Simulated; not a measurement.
# Se, r2SCAN: a self-consistent calculation at fixed positions

Program: an electronic-structure code (development build), plane waves with its own PAW datasets. The system is an isolated atom, molecule or cluster in a periodic box.

## Input

Lengths are in Å, energies in eV and positions fractional. Keys for the starting density, mixing and convergence are left out.

```yaml
crystal:
  lattice:
    - [11.226588, 0.0, 0.0]
    - [0.0, 9.593757, 0.0]
    - [0.0, 0.0, 11.411958]
  atoms:
    - { symbol: Se, position: [0.549972, 0.131464, 0.747746] }
kpoints:
  mp_grid: { grid: [1, 1, 1], shift: [0.0, 0.0, 0.0] }
magnetization:
  spin_polarized: false
scf:
  occupations: { method: fermi_dirac }
  lower_state_search: "off"
hamiltonian:
  pseudopotentials: { kind: paw }
  xc: r2scan
basis:
  ecutwfc: 500
```

## Result

- Free energy: -5474.6287 eV per cell, -5474.6287 eV per atom (its zero depends on the PAW datasets)
- Energy extrapolated to zero smearing: -5474.4377 eV per cell
- Valence electrons: 16
- k-points at the start of the run: 1
- Spin: not polarised

Electrons near each atom are the smooth valence density's integral over a sphere (radii in Å: Se 1.40). The spheres may overlap, only waves up to 11 Å⁻¹ are summed, and the values aren't ionic charges.

| Atom | Electrons |
|---|---|
| Se 1 | 14.46 |

Long-wave Fourier components of the smooth valence density, as its integral over the cell times exp(-iG·r), in electrons:

| h k l | d, Å | Re | Im |
|---|---|---|---|
| 0 0 1 | 11.412 | -0.22 | 15.5 |
| 1 0 0 | 11.227 | -14.7 | 4.77 |
| 0 1 0 | 9.594 | 10.3 | -11.2 |
| 1 0 1 | 8.003 | -4.42 | -14.3 |
| 1 0 -1 | 8.003 | 4.82 | 14.2 |
| 0 1 1 | 7.343 | 10.7 | 10.2 |
| 0 1 -1 | 7.343 | -11.0 | -9.86 |
| 1 1 0 | 7.293 | -6.16 | 13.4 |
| 1 -1 0 | 7.293 | -12.9 | -7.23 |
| 1 1 1 | 6.146 | -12.9 | -6.16 |
| 1 1 -1 | 6.146 | 13.1 | 5.79 |
| 1 -1 1 | 6.146 | 7.19 | -12.4 |
| 1 -1 -1 | 6.146 | -6.84 | 12.6 |
| 0 0 2 | 5.706 | -14.1 | -0.40 |

This state isn't known to be the ground state.
